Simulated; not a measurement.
# As4Cu2Ho2, PBE: a self-consistent calculation at fixed positions

Program: an electronic-structure code (development build), plane waves with its own PAW datasets. The cell is a slab in vacuum. It was generated, and needn't be a real material.

## Input

Lengths are in Å, energies in eV and positions fractional. Keys for the starting density, mixing and convergence are left out.

```yaml
crystal:
  lattice:
    - [3.84435, 0.0, 0.0]
    - [0.030682, -9.884994, 0.0]
    - [0.0, 0.0, 12.574925]
  atoms:
    - { symbol: As, position: [0.745426, 0.011761, 0.242743] }
    - { symbol: As, position: [0.286215, 0.014193, 0.090919] }
    - { symbol: As, position: [0.254012, 0.682555, 0.236236] }
    - { symbol: As, position: [0.757997, 0.339639, 0.086589] }
    - { symbol: Cu, position: [0.731422, 0.486259, 0.23819], spin: 1.0 }
    - { symbol: Cu, position: [0.289694, 0.493847, 0.069838], spin: 1.0 }
    - { symbol: Ho, position: [0.258028, 0.239603, 0.247238], spin: 4.0 }
    - { symbol: Ho, position: [0.785629, 0.782134, 0.078071], spin: 4.0 }
kpoints:
  mp_grid: { grid: [5, 2, 1], shift: [0.0, 0.0, 0.0] }
magnetization:
  spin_polarized: true
scf:
  occupations: { method: cold, width: 0.125 }
hamiltonian:
  pseudopotentials: { kind: paw }
  xc: pbe
basis:
  ecutwfc: 420
```

## Result

- Free energy: -55313.6135 eV per cell, -6914.2017 eV per atom (its zero depends on the PAW datasets)
- Energy extrapolated to zero smearing: -55313.6133 eV per cell
- Valence electrons: 140
- k-points at the start of the run: 6
- Spin: collinear
- Total spin moment of the cell: about 7.1 μB

Electrons near each atom are the smooth valence density's integral over a sphere (radii in Å: As 1.40, Cu 1.40, Ho 1.40). The spheres may overlap, only waves up to 11 Å⁻¹ are summed, and the values aren't ionic charges. The spin moments are the program's own, from other spheres that don't overlap.

| Atom | Electrons | Spin moment, μB |
|---|---|---|
| As 1 | 13.92 | -0.02 |
| As 2 | 13.92 | -0.02 |
| As 3 | 13.85 | 0.03 |
| As 4 | 14.06 | 0.02 |
| Cu 5 | 18.37 | 0.01 |
| Cu 6 | 18.37 | 0.02 |
| Ho 7 | 18.89 | 3.48 |
| Ho 8 | 18.86 | 3.48 |

Long-wave Fourier components of the smooth valence density, as the integral over the cell of the density times exp(-iG·r), in electrons:

| h k l | d, Å | Re | Im |
|---|---|---|---|
| 0 0 1 | 12.575 | 63.3 | -101 |
| 0 1 0 | 9.885 | -16.6 | -4.05 |
| 0 1 1 | 7.771 | -16.0 | 15.9 |
| 0 1 -1 | 7.771 | -1.78 | -5.67 |
| 0 0 2 | 6.287 | -29.5 | -60.4 |
| 0 1 2 | 5.305 | 5.50 | 18.9 |
| 0 1 -2 | 5.305 | -2.86 | 5.02 |
| 0 2 0 | 4.942 | 12.0 | 6.59 |
| 0 2 1 | 4.600 | 5.78 | 6.65 |
| 0 2 -1 | 4.600 | 10.0 | 21.5 |
| 0 0 3 | 4.192 | -6.22 | -0.23 |
| 0 2 2 | 3.886 | 13.1 | 10.3 |
| 0 2 -2 | 3.886 | -11.4 | 25.3 |
| 0 1 3 | 3.859 | 10.0 | 0.06 |

This state isn't known to be the ground state. An open f shell has many self-consistent states, and a run often ends in a higher one.
